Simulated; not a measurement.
# Ce3Pd3Mg3, r2SCAN: a self-consistent calculation at fixed positions

Program: an electronic-structure code (development build), plane waves with its own PAW datasets. The cell is strained, with displaced atoms. It was generated, and needn't be a real material.

## Input

Lengths are in Å, energies in eV and positions fractional. Keys for the starting density, mixing and convergence are left out.

```yaml
crystal:
  lattice:
    - [3.798896, 6.492995, 0.035962]
    - [-3.827345, 6.50942, -0.064964]
    - [0.053978, -0.008955, 4.11163]
  atoms:
    - { symbol: Ce, position: [0.59748, 0.399077, 0.492606] }
    - { symbol: Ce, position: [0.414584, 0.993313, 0.477544] }
    - { symbol: Ce, position: [0.969642, 0.609321, 0.468306] }
    - { symbol: Pd, position: [0.000911, 0.983927, 0.453632] }
    - { symbol: Mg, position: [0.243428, 0.744673, 0.003227] }
    - { symbol: Mg, position: [0.753105, 0.034035, 0.04379] }
    - { symbol: Mg, position: [0.994428, 0.225904, 0.030209] }
    - { symbol: Pd, position: [0.315856, 0.352263, 0.978846] }
    - { symbol: Pd, position: [0.643275, 0.678307, 0.976421] }
kpoints:
  mp_grid: { grid: [3, 3, 5], shift: [0.5, 0.5, 0.0] }
magnetization:
  spin_polarized: false
scf:
  occupations: { method: fermi_dirac, width: 0.1293 }
  lower_state_search: standard
hamiltonian:
  pseudopotentials: { kind: paw }
  xc: r2scan
basis:
  ecutwfc: 500
```

## Result

- Free energy: -46509.8653 eV per cell, -5167.7628 eV per atom (its zero depends on the PAW datasets)
- Energy extrapolated to zero smearing: -46509.3349 eV per cell
- Valence electrons: 120
- k-points at the start of the run: 23
- Spin: not polarised

Electrons near each atom are the smooth valence density's integral over a sphere (radii in Å: Ce 1.40, Pd 1.40, Mg 1.40). The spheres may overlap, only waves up to 11 Å⁻¹ are summed, and the values aren't ionic charges.

| Atom | Electrons |
|---|---|
| Ce 1 | 9.32 |
| Ce 2 | 9.29 |
| Ce 3 | 9.30 |
| Pd 4 | 17.48 |
| Mg 5 | 9.10 |
| Mg 6 | 9.19 |
| Mg 7 | 9.08 |
| Pd 8 | 17.32 |
| Pd 9 | 17.39 |

Long-wave Fourier components of the smooth valence density, as its integral over the cell times exp(-iG·r), in electrons:

| h k l | d, Å | Re | Im |
|---|---|---|---|
| 0 1 0 | 6.589 | 3.78 | 2.24 |
| 1 0 0 | 6.565 | 2.62 | 0.50 |
| 1 1 0 | 6.501 | 7.19 | 1.20 |
| 0 0 1 | 4.111 | 17.9 | -6.71 |
| 1 -1 0 | 3.812 | 24.2 | 6.25 |
| 1 2 0 | 3.775 | 27.9 | -0.10 |
| 2 1 0 | 3.761 | 26.9 | 3.07 |
| 0 1 -1 | 3.527 | -13.5 | 5.88 |
| 1 0 1 | 3.517 | -11.9 | -10.5 |
| 1 1 -1 | 3.481 | -11.1 | 4.06 |
| 1 1 1 | 3.467 | -8.49 | -5.84 |
| 1 0 -1 | 3.452 | -15.7 | 4.23 |
| 0 1 1 | 3.449 | -15.5 | -9.29 |
| 0 2 0 | 3.295 | 1.06 | -0.73 |

This state isn't known to be the ground state.
